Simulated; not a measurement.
# C4N4S4Sr2, a composed functional: a self-consistent calculation at fixed positions

Program: an electronic-structure code (development build), plane waves with its own PAW datasets. The cell is a known structure type with other elements put in, at an estimated volume. It was generated, and needn't be a real material.

## Input

Lengths are in Å, energies in eV and positions fractional. Keys for the starting density, mixing and convergence are left out.

```yaml
crystal:
  lattice:
    - [4.990084, 3.365907, 0.0]
    - [4.990084, -3.365907, 0.0]
    - [0.353949, 0.0, -8.34065]
  atoms:
    - { symbol: C, position: [0.5198, 0.2412, 0.3972] }
    - { symbol: C, position: [0.7588, 0.4802, 0.1028] }
    - { symbol: C, position: [0.4802, 0.7588, 0.6028] }
    - { symbol: C, position: [0.2412, 0.5198, 0.8972] }
    - { symbol: "N", position: [0.7204, 0.1626, 0.4471] }
    - { symbol: "N", position: [0.8374, 0.2796, 0.0529] }
    - { symbol: "N", position: [0.2796, 0.8374, 0.5529] }
    - { symbol: "N", position: [0.1626, 0.7204, 0.9471] }
    - { symbol: S, position: [0.1519, 0.2587, 0.3261] }
    - { symbol: S, position: [0.7413, 0.8481, 0.1739] }
    - { symbol: S, position: [0.8481, 0.7413, 0.6739] }
    - { symbol: S, position: [0.2587, 0.1519, 0.8261] }
    - { symbol: Sr, position: [0.10479, 0.89521, 0.25] }
    - { symbol: Sr, position: [0.89521, 0.10479, 0.75] }
kpoints:
  mp_grid: { grid: [3, 3, 2], shift: [0.5, 0.5, 0.0] }
magnetization:
  spin_polarized: false
scf:
  occupations: { method: gaussian, width: 0.2943 }
  lower_state_search: "off"
hamiltonian:
  pseudopotentials: { kind: paw }
  xc: { exchange: r2scan, correlation: pbe }
basis:
  ecutwfc: 500
```

## Result

- Free energy: -13270.1932 eV per cell, -947.8709 eV per atom (its zero depends on the PAW datasets)
- Energy extrapolated to zero smearing: -13270.1866 eV per cell
- Valence electrons: 80
- k-points at the start of the run: 8
- Spin: not polarised

Electrons near each atom are the smooth valence density's integral over a sphere (radii in Å: C 1.06, N 1.02, S 1.32, Sr 1.40). The spheres may overlap, only waves up to 11 Å⁻¹ are summed, and the values aren't ionic charges.

| Atom | Electrons |
|---|---|
| C 1 | 4.25 |
| C 2 | 4.25 |
| C 3 | 4.25 |
| C 4 | 4.25 |
| N 5 | 5.23 |
| N 6 | 5.23 |
| N 7 | 5.23 |
| N 8 | 5.23 |
| S 9 | 5.14 |
| S 10 | 5.14 |
| S 11 | 5.14 |
| S 12 | 5.14 |
| Sr 13 | 8.26 |
| Sr 14 | 8.26 |

Long-wave Fourier components of the smooth valence density, as its integral over the cell times exp(-iG·r), in electrons:

| h k l | d, Å | Re | Im |
|---|---|---|---|
| 0 1 0 | 5.579 | 13.9 | 0.00 |
| 1 0 0 | 5.579 | 13.9 | 0.00 |
| 1 1 0 | 4.986 | 12.4 | 0.00 |
| 0 1 1 | 4.689 | -10.4 | 0.00 |
| 1 0 1 | 4.689 | 10.4 | 0.00 |
| 0 1 -1 | 4.587 | -5.96 | 0.00 |
| 1 0 -1 | 4.587 | 5.96 | 0.00 |
| 0 0 2 | 4.170 | -5.34 | 0.00 |
| 1 0 2 | 3.379 | 3.01 | 0.00 |
| 0 1 2 | 3.379 | 3.01 | 0.00 |
| 1 -1 0 | 3.366 | -2.91 | 0.00 |
| 0 1 -2 | 3.303 | -21.4 | 0.00 |
| 1 0 -2 | 3.303 | -21.4 | 0.00 |
| 1 1 2 | 3.268 | -5.18 | 0.00 |

This state isn't known to be the ground state.
